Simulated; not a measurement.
# Pb2O6Rb4, r2SCAN: a self-consistent calculation at fixed positions

Program: an electronic-structure code (development build), plane waves with its own PAW datasets. The cell is strained, with displaced atoms. It was generated, and needn't be a real material.

## Input

Lengths are in Å, energies in eV and positions fractional. Keys for the starting density, mixing and convergence are left out.

```yaml
crystal:
  lattice:
    - [5.347612, 3.521289, 0.033954]
    - [5.415631, -3.619659, 0.156801]
    - [-0.105797, 0.098536, -5.955104]
  atoms:
    - { symbol: Pb, position: [0.089626, 0.909339, 0.755715] }
    - { symbol: Pb, position: [0.914244, 0.094141, 0.250369] }
    - { symbol: O, position: [0.125294, 0.11809, 0.998924] }
    - { symbol: O, position: [0.873267, 0.867137, 0.495279] }
    - { symbol: O, position: [0.875983, 0.880573, 0.001301] }
    - { symbol: O, position: [0.121099, 0.121941, 0.503588] }
    - { symbol: O, position: [0.390018, 0.608485, 0.814936] }
    - { symbol: O, position: [0.612094, 0.387306, 0.300665] }
    - { symbol: Rb, position: [0.458902, 0.200526, 0.748633] }
    - { symbol: Rb, position: [0.524162, 0.805515, 0.252647] }
    - { symbol: Rb, position: [0.813303, 0.517392, 0.741111] }
    - { symbol: Rb, position: [0.199131, 0.473269, 0.255081] }
kpoints:
  mp_grid: { grid: [3, 3, 3], shift: [0.5, 0.5, 0.5] }
magnetization:
  spin_polarized: false
scf:
  occupations: { method: fermi_dirac, width: 0.0279 }
  lower_state_search: "off"
hamiltonian:
  pseudopotentials: { kind: paw }
  xc: r2scan
basis:
  ecutwfc: 500
```

## Result

- Free energy: -40364.4974 eV per cell, -3363.7081 eV per atom (its zero depends on the PAW datasets)
- Energy extrapolated to zero smearing: -40364.4974 eV per cell
- Valence electrons: 100
- k-points at the start of the run: 14
- Spin: not polarised

Electrons near each atom are the smooth valence density's integral over a sphere (radii in Å: Pb 1.40, O 0.95, Rb 1.40). The spheres may overlap, only waves up to 11 Å⁻¹ are summed, and the values aren't ionic charges.

| Atom | Electrons |
|---|---|
| Pb 1 | 12.36 |
| Pb 2 | 12.38 |
| O 3 | 5.75 |
| O 4 | 5.65 |
| O 5 | 5.72 |
| O 6 | 5.71 |
| O 7 | 5.56 |
| O 8 | 5.58 |
| Rb 9 | 7.52 |
| Rb 10 | 7.51 |
| Rb 11 | 7.51 |
| Rb 12 | 7.52 |

Long-wave Fourier components of the smooth valence density, as its integral over the cell times exp(-iG·r), in electrons:

| h k l | d, Å | Re | Im |
|---|---|---|---|
| 0 1 0 | 5.996 | 17.2 | -0.48 |
| 0 0 1 | 5.950 | 0.05 | -0.24 |
| 1 0 0 | 5.899 | 17.9 | -0.97 |
| 1 1 0 | 5.378 | 20.4 | -0.58 |
| 0 1 -1 | 4.327 | 8.26 | 2.58 |
| 1 0 1 | 4.207 | 8.21 | -2.53 |
| 1 0 -1 | 4.172 | -8.57 | -3.48 |
| 0 1 1 | 4.127 | -6.68 | 2.29 |
| 1 1 -1 | 4.061 | 1.62 | 0.75 |
| 1 1 1 | 3.922 | 1.54 | -0.40 |
| 1 -1 0 | 3.568 | 25.8 | -0.24 |
| 1 2 0 | 3.227 | 3.76 | -1.00 |
| 2 1 0 | 3.181 | 5.01 | -0.67 |
| 1 -1 1 | 3.106 | 22.6 | 3.37 |

This state isn't known to be the ground state.
